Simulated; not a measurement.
# N3Be4Ca2, r2SCAN: a self-consistent calculation at fixed positions

Program: an electronic-structure code (development build), plane waves with its own PAW datasets. The cell is a crystal's, with a point defect. It was generated, and needn't be a real material.

## Input

Lengths are in Å, energies in eV and positions fractional. Keys for the starting density, mixing and convergence are left out.

```yaml
crystal:
  lattice:
    - [-2.648073, 2.448185, 3.267152]
    - [2.507194, -2.716504, 3.370174]
    - [2.823963, 2.892395, -3.484059]
  atoms:
    - { symbol: "N", position: [0.323578, 0.837191, 0.147794] }
    - { symbol: "N", position: [0.84706, 0.633703, 0.501679] }
    - { symbol: "N", position: [0.661694, 0.195684, 0.8633] }
    - { symbol: Be, position: [0.857457, 0.368817, 0.26375] }
    - { symbol: Be, position: [0.370335, 0.122557, 0.497116] }
    - { symbol: Be, position: [0.144074, 0.628689, 0.738619] }
    - { symbol: Be, position: [0.611647, 0.884255, 0.5003] }
    - { symbol: Ca, position: [0.24954, 0.265233, 0.999874] }
    - { symbol: Ca, position: [0.781114, 0.75569, 0.023789] }
kpoints:
  mp_grid: { grid: [5, 5, 5], shift: [0.0, 0.5, 0.0] }
magnetization:
  spin_polarized: false
scf:
  occupations: { method: fermi_dirac }
  lower_state_search: "off"
hamiltonian:
  pseudopotentials: { kind: paw }
  xc: r2scan
basis:
  ecutwfc: 500
```

## Result

- Free energy: -5176.2719 eV per cell, -575.1413 eV per atom (its zero depends on the PAW datasets)
- Energy extrapolated to zero smearing: -5176.2361 eV per cell
- Valence electrons: 43
- k-points at the start of the run: 63
- Spin: not polarised

Electrons near each atom are the smooth valence density's integral over a sphere (radii in Å: N 1.02, Be 1.31, Ca 1.40). The spheres may overlap, only waves up to 11 Å⁻¹ are summed, and the values aren't ionic charges.

| Atom | Electrons |
|---|---|
| N 1 | 5.18 |
| N 2 | 5.32 |
| N 3 | 5.15 |
| Be 4 | 4.47 |
| Be 5 | 3.37 |
| Be 6 | 4.05 |
| Be 7 | 3.54 |
| Ca 8 | 8.73 |
| Ca 9 | 8.75 |

Long-wave Fourier components of the smooth valence density, as its integral over the cell times exp(-iG·r), in electrons:

| h k l | d, Å | Re | Im |
|---|---|---|---|
| 0 1 -1 | 4.315 | -2.14 | -2.79 |
| 1 0 -1 | 4.226 | 0.81 | -3.11 |
| 0 1 0 | 4.070 | 0.34 | 2.66 |
| 1 0 0 | 3.995 | -0.39 | 2.94 |
| 0 0 1 | 3.886 | 12.4 | -1.17 |
| 1 -1 0 | 3.648 | 4.23 | -5.44 |
| 1 1 -1 | 3.309 | 2.12 | 1.49 |
| 1 -1 -1 | 2.660 | 5.29 | 2.59 |
| 1 -1 1 | 2.660 | 5.52 | 1.53 |
| 1 1 -2 | 2.633 | -10.0 | -0.27 |
| 0 2 -1 | 2.485 | -15.7 | 4.58 |
| 1 1 0 | 2.419 | -9.18 | 0.87 |
| 2 0 -1 | 2.418 | -14.3 | -2.40 |
| 0 1 -2 | 2.361 | -8.37 | 1.99 |

This state isn't known to be the ground state.
